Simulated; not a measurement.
# S2CrCu, PBE: a self-consistent calculation at fixed positions

Program: an electronic-structure code (development build), plane waves with its own PAW datasets. The cell is a known structure type with other elements put in, then strained and with its atoms displaced. It was generated, and needn't be a real material.

## Input

Lengths are in Å, energies in eV and positions fractional. Keys for the starting density, mixing and convergence are left out.

```yaml
crystal:
  lattice:
    - [3.645829, 0.049739, 0.047854]
    - [-1.779839, 3.052718, -0.027356]
    - [-1.724212, 0.994014, 6.263446]
  atoms:
    - { symbol: S, position: [0.990967, 0.990143, 0.990265] }
    - { symbol: S, position: [0.063756, 0.821045, 0.360667] }
    - { symbol: Cr, position: [0.703571, 0.205705, 0.199078], spin: 3, spin_axis: [-0.26236, 0.15125, 0.95304] }
    - { symbol: Cu, position: [0.262588, 0.78773, 0.746918], spin: -1, spin_axis: [-0.26236, 0.15125, 0.95304] }
kpoints:
  mp_grid: { grid: [6, 6, 3], shift: [0.5, 0.5, 0.5] }
magnetization:
  noncollinear: true
  spin_orbit: false
scf:
  occupations: { method: methfessel_paxton, width: 0.2365 }
hamiltonian:
  pseudopotentials: { kind: paw }
  xc: pbe
basis:
  ecutwfc: 420
```

## Result

- Free energy: -11806.9143 eV per cell, -2951.7286 eV per atom (its zero depends on the PAW datasets)
- Energy extrapolated to zero smearing: -11806.9144 eV per cell
- Valence electrons: 45
- k-points at the start of the run: 54
- Spin: spinor wavefunctions
- Total spin moment of the cell: about (-0.8, 0.5, 2.8) μB

Electrons near each atom are the smooth valence density's integral over a sphere (radii in Å: S 1.32, Cr 1.40, Cu 1.40). The spheres may overlap, only waves up to 11 Å⁻¹ are summed, and the values aren't ionic charges. The spin moments are the program's own, under a smooth weight round each atom that overlaps its neighbours', so an atom can show some of a neighbour's spin and they needn't add up to the total.

| Atom | Electrons | Spin moment (x, y, z), μB |
|---|---|---|
| S 1 | 5.53 | -0.01, 0.00, 0.02 |
| S 2 | 5.61 | -0.01, 0.01, 0.04 |
| Cr 3 | 13.60 | -0.69, 0.40, 2.50 |
| Cu 4 | 18.23 | 0.00, 0.00, 0.01 |

Long-wave Fourier components of the smooth valence density, as the integral over the cell of the density times exp(-iG·r), in electrons:

| h k l | d, Å | Re | Im |
|---|---|---|---|
| 0 0 1 | 6.287 | 5.33 | 2.32 |
| 0 0 2 | 3.143 | -20.3 | -3.21 |
| 1 0 0 | 3.141 | 1.49 | -6.47 |
| 1 -1 -1 | 3.045 | -0.25 | 7.11 |
| 0 1 0 | 3.038 | 9.84 | 7.69 |
| 1 0 -1 | 2.989 | -22.0 | 4.15 |
| 1 -1 0 | 2.964 | -20.9 | -4.96 |
| 0 1 1 | 2.923 | -18.2 | -4.06 |
| 1 0 1 | 2.660 | 21.0 | 3.42 |
| 0 1 -1 | 2.580 | 21.6 | -4.23 |
| 1 -1 -2 | 2.561 | 20.2 | -3.30 |
| 1 -1 1 | 2.423 | 0.03 | -4.20 |
| 1 0 -2 | 2.403 | -0.49 | 3.98 |
| 0 1 2 | 2.381 | -8.81 | -7.19 |

This state isn't known to be the ground state.
